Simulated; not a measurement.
# Cs2PtBr6, PBEsol: a self-consistent calculation at fixed positions

Program: an electronic-structure code (development build), plane waves with its own PAW datasets. The cell is a known structure type with other elements put in, then strained and with its atoms displaced. It was generated, and needn't be a real material.

## Input

Lengths are in Å, energies in eV and positions fractional. Keys for the starting density, mixing and convergence are left out.

```yaml
crystal:
  lattice:
    - [-0.068455, 5.054907, 5.020503]
    - [5.304399, -0.121009, 5.073057]
    - [5.223708, 5.026769, -0.040317]
  atoms:
    - { symbol: Cs, position: [0.234814, 0.264685, 0.234318] }
    - { symbol: Cs, position: [0.744929, 0.754871, 0.757674] }
    - { symbol: Pt, position: [0.99437, 0.98938, 0.995289] }
    - { symbol: Br, position: [0.752998, 0.220981, 0.246654] }
    - { symbol: Br, position: [0.250085, 0.759621, 0.233163] }
    - { symbol: Br, position: [0.251917, 0.745561, 0.755464] }
    - { symbol: Br, position: [0.773769, 0.243912, 0.745861] }
    - { symbol: Br, position: [0.208996, 0.22861, 0.773812] }
    - { symbol: Br, position: [0.764398, 0.755253, 0.221396] }
kpoints:
  mp_grid: { grid: [3, 3, 3], shift: [0.5, 0.5, 0.0] }
magnetization:
  spin_polarized: false
scf:
  occupations: { method: gaussian, width: 0.0138 }
  lower_state_search: "off"
hamiltonian:
  pseudopotentials: { kind: paw }
  xc: pbesol
basis:
  ecutwfc: 420
```

## Result

- Free energy: -39983.2182 eV per cell, -4442.5798 eV per atom (its zero depends on the PAW datasets)
- Energy extrapolated to zero smearing: -39983.2182 eV per cell
- Valence electrons: 78
- k-points at the start of the run: 14
- Spin: not polarised

Electrons near each atom are the smooth valence density's integral over a sphere (radii in Å: Cs 1.40, Pt 1.40, Br 1.40). The spheres may overlap, only waves up to 11 Å⁻¹ are summed, and the values aren't ionic charges.

| Atom | Electrons |
|---|---|
| Cs 1 | 6.70 |
| Cs 2 | 6.70 |
| Pt 3 | 17.21 |
| Br 4 | 6.04 |
| Br 5 | 6.07 |
| Br 6 | 6.04 |
| Br 7 | 6.13 |
| Br 8 | 6.25 |
| Br 9 | 6.21 |

Long-wave Fourier components of the smooth valence density, as its integral over the cell times exp(-iG·r), in electrons:

| h k l | d, Å | Re | Im |
|---|---|---|---|
| 0 1 0 | 6.047 | 17.6 | 1.22 |
| 1 0 0 | 5.963 | 18.8 | 0.66 |
| 0 0 1 | 5.926 | 19.1 | 0.52 |
| 1 1 1 | 5.861 | 17.3 | 2.22 |
| 0 1 1 | 5.297 | 13.3 | 2.12 |
| 1 0 1 | 5.099 | 13.2 | 0.80 |
| 1 1 0 | 5.066 | 13.3 | 0.18 |
| 1 -1 0 | 3.727 | 13.2 | 2.37 |
| 1 2 1 | 3.665 | 13.2 | -0.99 |
| 1 0 -1 | 3.658 | 13.3 | -1.09 |
| 0 1 -1 | 3.627 | 13.0 | 0.90 |
| 1 1 2 | 3.622 | 12.7 | 2.73 |
| 2 1 1 | 3.562 | 12.9 | 2.30 |
| 0 2 1 | 3.203 | 10.4 | 1.62 |

This state isn't known to be the ground state.
